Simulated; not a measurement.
# Sc2Au, PBE: a self-consistent calculation at fixed positions

Program: an electronic-structure code (development build), plane waves with its own PAW datasets. The cell is a known structure type with other elements put in, then strained and with its atoms displaced. It was generated, and needn't be a real material.

## Input

Lengths are in Å, energies in eV and positions fractional. Keys for the starting density, mixing and convergence are left out.

```yaml
crystal:
  lattice:
    - [0.003252, 3.205942, 0.018557]
    - [3.216775, 0.003252, -0.061548]
    - [1.720556, 1.571267, -5.710974]
  atoms:
    - { symbol: Sc, position: [0.335707, 0.373308, 0.321275] }
    - { symbol: Sc, position: [0.694332, 0.717359, 0.673411] }
    - { symbol: Au, position: [0.079697, 0.041539, 0.964472] }
kpoints:
  mp_grid: { grid: [6, 6, 3], shift: [0.5, 0.5, 0.5] }
magnetization:
  spin_polarized: false
scf:
  occupations: { method: fermi_dirac }
  lower_state_search: "off"
hamiltonian:
  pseudopotentials: { kind: paw }
  xc: pbe
basis:
  ecutwfc: 420
```

## Result

- Free energy: -17422.0920 eV per cell, -5807.3640 eV per atom (its zero depends on the PAW datasets)
- Energy extrapolated to zero smearing: -17422.0120 eV per cell
- Valence electrons: 41
- k-points at the start of the run: 54
- Spin: not polarised

Electrons near each atom are the smooth valence density's integral over a sphere (radii in Å: Sc 1.40, Au 1.40). The spheres may overlap, only waves up to 11 Å⁻¹ are summed, and the values aren't ionic charges.

| Atom | Electrons |
|---|---|
| Sc 1 | 9.60 |
| Sc 2 | 9.73 |
| Au 3 | 17.96 |

Long-wave Fourier components of the smooth valence density, as its integral over the cell times exp(-iG·r), in electrons:

| h k l | d, Å | Re | Im |
|---|---|---|---|
| 0 0 1 | 5.686 | 7.78 | 3.52 |
| 0 1 1 | 3.125 | 4.88 | 1.54 |
| 1 0 0 | 3.095 | 5.02 | -5.26 |
| 1 0 1 | 3.076 | 3.63 | -2.70 |
| 0 1 0 | 3.063 | 5.74 | -1.36 |
| 0 0 2 | 2.843 | 2.80 | 4.58 |
| 0 1 2 | 2.500 | 19.7 | -0.84 |
| 1 0 -1 | 2.462 | 17.5 | -7.44 |
| 1 0 2 | 2.434 | 19.4 | -1.13 |
| 0 1 -1 | 2.406 | 17.9 | -7.32 |
| 1 1 1 | 2.273 | 16.1 | -7.72 |
| 1 -1 0 | 2.267 | 17.6 | -0.22 |
| 1 -1 -1 | 2.132 | 2.68 | -4.21 |
| 1 1 2 | 2.124 | 4.95 | -1.54 |

This state isn't known to be the ground state.
